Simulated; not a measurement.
# Cl6Mo2, a composed functional: a self-consistent calculation at fixed positions

Program: an electronic-structure code (development build), plane waves with its own PAW datasets. The cell is a crystal's, with a point defect. It was generated, and needn't be a real material. It carries a charge of +1 e.

## Input

Lengths are in Å, energies in eV and positions fractional. Keys for the starting density, mixing and convergence are left out.

```yaml
crystal:
  lattice:
    - [3.04672, 4.89009, 0.010057]
    - [3.07426, -4.907306, -0.017925]
    - [4.158446, -0.028869, -6.008194]
  atoms:
    - { symbol: Cl, position: [0.134525, 0.853891, 0.978661] }
    - { symbol: Mo, position: [0.85527, 0.149868, 0.002513] }
    - { symbol: Cl, position: [0.653412, 0.331864, 0.756905] }
    - { symbol: Mo, position: [0.658744, 0.346287, 0.237213] }
    - { symbol: Cl, position: [0.341469, 0.673045, 0.21421] }
    - { symbol: Cl, position: [0.341476, 0.66501, 0.793356] }
    - { symbol: Cl, position: [0.013022, 0.031272, 0.701501] }
    - { symbol: Cl, position: [0.983058, 0.038176, 0.263671] }
kpoints:
  mp_grid: { grid: [4, 4, 3], shift: [0.0, 0.0, 0.5] }
magnetization:
  spin_polarized: false
scf:
  occupations: { method: fermi_dirac }
  lower_state_search: "off"
hamiltonian:
  pseudopotentials: { kind: paw }
  xc:
    exchange: { pbe: { weight: 1.0, kappa: 0.522, mu: 0.14 } }
    correlation: pbe
total_charge: 1
basis:
  ecutwfc: 420
```

## Result

- Free energy: -16161.1056 eV per cell, -2020.1382 eV per atom (its zero depends on the PAW datasets)
- Energy extrapolated to zero smearing: -16160.9713 eV per cell
- Valence electrons: 69
- k-points at the start of the run: 26
- Spin: not polarised

Electrons near each atom are the smooth valence density's integral over a sphere (radii in Å: Cl 1.28, Mo 1.40). The spheres may overlap, only waves up to 11 Å⁻¹ are summed, and the values aren't ionic charges.

| Atom | Electrons |
|---|---|
| Cl 1 | 6.17 |
| Mo 2 | 12.43 |
| Cl 3 | 6.06 |
| Mo 4 | 12.07 |
| Cl 5 | 6.08 |
| Cl 6 | 6.10 |
| Cl 7 | 6.08 |
| Cl 8 | 6.17 |

Long-wave Fourier components of the smooth valence density, as the integral over the cell of the density times exp(-iG·r), in electrons:

| h k l | d, Å | Re | Im |
|---|---|---|---|
| 0 0 1 | 6.003 | 19.2 | -5.34 |
| 0 1 1 | 5.019 | 0.69 | 0.51 |
| 1 0 1 | 4.988 | 12.2 | 6.39 |
| 1 -1 0 | 4.899 | -5.15 | 2.43 |
| 0 1 0 | 4.476 | 5.50 | -10.5 |
| 1 0 0 | 4.471 | 5.81 | 8.88 |
| 1 -1 -1 | 3.806 | -3.92 | 3.40 |
| 1 -1 1 | 3.785 | -9.27 | 7.17 |
| 0 1 2 | 3.430 | 7.71 | 1.14 |
| 1 0 2 | 3.413 | 13.3 | -1.61 |
| 1 1 1 | 3.010 | 11.7 | -3.94 |
| 0 0 2 | 3.001 | -12.3 | -1.81 |
| 1 0 -1 | 2.944 | -0.52 | 0.73 |
| 0 1 -1 | 2.941 | 7.58 | -5.02 |

This state isn't known to be the ground state.
